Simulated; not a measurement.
# Rh4Ti4As4, a composed functional: a self-consistent calculation at fixed positions

Program: an electronic-structure code (development build), plane waves with its own PAW datasets. The cell is strained, with displaced atoms. It was generated, and needn't be a real material.

## Input

Lengths are in Å, energies in eV and positions fractional. Keys for the starting density, mixing and convergence are left out.

```yaml
crystal:
  lattice:
    - [6.340317, -0.014794, 0.026195]
    - [-0.008913, 3.909367, 0.047554]
    - [0.030554, 0.092068, 7.550955]
  atoms:
    - { symbol: Rh, position: [0.868299, 0.260907, 0.073374] }
    - { symbol: Rh, position: [0.668406, 0.752009, 0.56212] }
    - { symbol: Rh, position: [0.343769, 0.28179, 0.441175] }
    - { symbol: Rh, position: [0.130613, 0.816911, 0.938728] }
    - { symbol: Ti, position: [0.983563, 0.253069, 0.696704] }
    - { symbol: Ti, position: [0.537208, 0.754251, 0.187727] }
    - { symbol: Ti, position: [0.462544, 0.216869, 0.836027] }
    - { symbol: Ti, position: [0.04747, 0.736442, 0.343199] }
    - { symbol: As, position: [0.248922, 0.277527, 0.130157] }
    - { symbol: As, position: [0.272036, 0.770021, 0.619553] }
    - { symbol: As, position: [0.701571, 0.255099, 0.380068] }
    - { symbol: As, position: [0.739078, 0.731553, 0.895377] }
kpoints:
  mp_grid: { grid: [3, 5, 3], shift: [0.0, 0.5, 0.0] }
magnetization:
  spin_polarized: false
scf:
  occupations: { method: fermi_dirac, width: 0.0192 }
  lower_state_search: "off"
hamiltonian:
  pseudopotentials: { kind: paw }
  xc: { exchange: b88, correlation: pbe }
basis:
  ecutwfc: 420
```

## Result

- Free energy: -55176.9280 eV per cell, -4598.0773 eV per atom (its zero depends on the PAW datasets)
- Energy extrapolated to zero smearing: -55176.9252 eV per cell
- Valence electrons: 176
- k-points at the start of the run: 23
- Spin: not polarised

Electrons near each atom are the smooth valence density's integral over a sphere (radii in Å: Rh 1.40, Ti 1.40, As 1.40). The spheres may overlap, only waves up to 11 Å⁻¹ are summed, and the values aren't ionic charges.

| Atom | Electrons |
|---|---|
| Rh 1 | 16.52 |
| Rh 2 | 16.53 |
| Rh 3 | 16.73 |
| Rh 4 | 16.51 |
| Ti 5 | 10.77 |
| Ti 6 | 10.94 |
| Ti 7 | 10.87 |
| Ti 8 | 10.81 |
| As 9 | 14.57 |
| As 10 | 14.60 |
| As 11 | 14.67 |
| As 12 | 14.52 |

Long-wave Fourier components of the smooth valence density, as the integral over the cell of the density times exp(-iG·r), in electrons:

| h k l | d, Å | Re | Im |
|---|---|---|---|
| 0 0 1 | 7.549 | -0.15 | -1.99 |
| 1 0 0 | 6.340 | -1.92 | -1.85 |
| 1 0 1 | 4.875 | 18.0 | 4.33 |
| 1 0 -1 | 4.835 | 17.7 | -0.47 |
| 0 1 0 | 3.909 | 0.86 | -0.64 |
| 0 0 2 | 3.775 | 18.6 | 2.10 |
| 0 1 1 | 3.506 | -14.9 | 4.43 |
| 0 1 -1 | 3.437 | 23.2 | -8.84 |
| 1 -1 0 | 3.334 | 5.58 | -3.68 |
| 1 1 0 | 3.320 | -2.93 | -2.79 |
| 1 0 2 | 3.255 | -8.68 | -0.57 |
| 1 0 -2 | 3.232 | 10.8 | 5.11 |
| 2 0 0 | 3.170 | -23.9 | -6.65 |
| 1 -1 -1 | 3.069 | -0.79 | -1.76 |

This state isn't known to be the ground state.
